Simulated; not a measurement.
# Rb4Cu2Cl8, PBE: a self-consistent calculation at fixed positions

Program: an electronic-structure code (development build), plane waves with its own PAW datasets. The cell is a slab in vacuum. It was generated, and needn't be a real material.

## Input

Lengths are in Å, energies in eV and positions fractional. Keys for the starting density, mixing and convergence are left out.

```yaml
crystal:
  lattice:
    - [10.940556, 0.0, 0.0]
    - [2.146717, 6.692896, 0.0]
    - [0.0, 0.0, 16.787014]
  atoms:
    - { symbol: Rb, position: [0.67778, 0.662639, 0.045282] }
    - { symbol: Rb, position: [0.179336, 0.906239, 0.058061] }
    - { symbol: Rb, position: [0.993873, 0.474551, 0.197628] }
    - { symbol: Rb, position: [0.469704, 0.250254, 0.195472] }
    - { symbol: Cu, position: [0.830738, 0.093506, 0.124435] }
    - { symbol: Cu, position: [0.644998, 0.672431, 0.276753] }
    - { symbol: Cl, position: [0.711149, 0.35237, 0.195423] }
    - { symbol: Cl, position: [0.947872, 0.282134, 0.034293] }
    - { symbol: Cl, position: [0.922347, 0.819612, 0.054621] }
    - { symbol: Cl, position: [0.715498, 0.862777, 0.209655] }
    - { symbol: Cl, position: [0.017653, 0.971356, 0.20763] }
    - { symbol: Cl, position: [0.432486, 0.790964, 0.17784] }
    - { symbol: Cl, position: [0.64264, 0.17176, 0.034382] }
    - { symbol: Cl, position: [0.217851, 0.416976, 0.058347] }
kpoints:
  mp_grid: { grid: [2, 3, 1], shift: [0.0, 0.0, 0.0] }
magnetization:
  spin_polarized: false
scf:
  occupations: { method: fermi_dirac }
  lower_state_search: "off"
hamiltonian:
  pseudopotentials: { kind: paw }
  xc: pbe
basis:
  ecutwfc: 420
```

## Result

- Free energy: -34970.8397 eV per cell, -2497.9171 eV per atom (its zero depends on the PAW datasets)
- Energy extrapolated to zero smearing: -34970.7055 eV per cell
- Valence electrons: 130
- k-points at the start of the run: 4
- Spin: not polarised

Electrons near each atom are the smooth valence density's integral over a sphere (radii in Å: Rb 1.40, Cu 1.40, Cl 1.28). The spheres may overlap, only waves up to 11 Å⁻¹ are summed, and the values aren't ionic charges.

| Atom | Electrons |
|---|---|
| Rb 1 | 7.45 |
| Rb 2 | 7.48 |
| Rb 3 | 7.45 |
| Rb 4 | 7.46 |
| Cu 5 | 18.50 |
| Cu 6 | 18.33 |
| Cl 7 | 6.27 |
| Cl 8 | 6.15 |
| Cl 9 | 6.21 |
| Cl 10 | 6.32 |
| Cl 11 | 6.18 |
| Cl 12 | 6.16 |
| Cl 13 | 6.15 |
| Cl 14 | 6.12 |

Long-wave Fourier components of the smooth valence density, as its integral over the cell times exp(-iG·r), in electrons:

| h k l | d, Å | Re | Im |
|---|---|---|---|
| 0 0 1 | 16.787 | 67.8 | -87.3 |
| 1 0 0 | 10.418 | 4.80 | 42.8 |
| 1 0 1 | 8.852 | 47.9 | 18.3 |
| 1 0 -1 | 8.852 | -18.1 | 11.4 |
| 0 0 2 | 8.393 | -15.4 | -61.3 |
| 0 1 0 | 6.693 | 8.51 | 5.43 |
| 1 1 0 | 6.626 | 8.55 | -6.91 |
| 1 0 2 | 6.536 | 31.3 | -29.9 |
| 1 0 -2 | 6.536 | 3.14 | -1.05 |
| 0 1 1 | 6.217 | 20.9 | -12.8 |
| 0 1 -1 | 6.217 | 3.78 | -5.58 |
| 1 1 1 | 6.163 | 4.26 | 4.96 |
| 1 1 -1 | 6.163 | 21.9 | 11.2 |
| 0 0 3 | 5.596 | -11.7 | -5.85 |

This state isn't known to be the ground state.
